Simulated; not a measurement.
# Pb2, r2SCAN: a self-consistent calculation at fixed positions

Program: an electronic-structure code (development build), plane waves with its own PAW datasets. The cell is a known structure type with other elements put in, at an estimated volume. It was generated, and needn't be a real material.

## Input

Lengths are in Å, energies in eV and positions fractional. Keys for the starting density, mixing and convergence are left out.

```yaml
crystal:
  lattice:
    - [1.780523, 3.083953, 0.0]
    - [-1.780523, 3.083953, 0.0]
    - [0.0, 0.0, 5.750455]
  atoms:
    - { symbol: Pb, position: [0.33333, 0.33334, 0.25] }
    - { symbol: Pb, position: [0.66666, 0.66667, 0.75] }
kpoints:
  mp_grid: { grid: [6, 6, 3], shift: [0.0, 0.0, 0.0] }
magnetization:
  spin_polarized: false
scf:
  occupations: { method: fermi_dirac }
  lower_state_search: "off"
hamiltonian:
  pseudopotentials: { kind: paw }
  xc: r2scan
basis:
  ecutwfc: 500
```

## Result

- Free energy: -23841.7141 eV per cell, -11920.8571 eV per atom (its zero depends on the PAW datasets)
- Energy extrapolated to zero smearing: -23841.6970 eV per cell
- Valence electrons: 28
- k-points at the start of the run: 14
- Spin: not polarised

Electrons near each atom are the smooth valence density's integral over a sphere (radii in Å: Pb 1.40). The spheres may overlap, only waves up to 11 Å⁻¹ are summed, and the values aren't ionic charges.

| Atom | Electrons |
|---|---|
| Pb 1 | 11.95 |
| Pb 2 | 11.95 |

Long-wave Fourier components of the smooth valence density, as its integral over the cell times exp(-iG·r), in electrons:

| h k l | d, Å | Re | Im |
|---|---|---|---|
| 1 0 0 | 3.084 | -7.70 | 0.00 |
| 0 1 0 | 3.084 | -7.70 | 0.00 |
| 1 1 0 | 3.084 | -7.70 | 0.00 |
| 0 0 2 | 2.875 | -14.2 | 0.00 |
| 1 0 1 | 2.718 | -11.6 | 0.00 |
| 1 0 -1 | 2.718 | 11.6 | 0.00 |
| 0 1 1 | 2.718 | -11.6 | 0.00 |
| 0 1 -1 | 2.718 | 11.6 | 0.00 |
| 1 1 1 | 2.718 | 11.6 | 0.00 |
| 1 1 -1 | 2.718 | -11.6 | 0.00 |
| 0 1 2 | 2.103 | 4.65 | 0.00 |
| 0 1 -2 | 2.103 | 4.65 | 0.00 |
| 1 0 2 | 2.103 | 4.65 | 0.00 |
| 1 0 -2 | 2.103 | 4.65 | 0.00 |

This state isn't known to be the ground state.
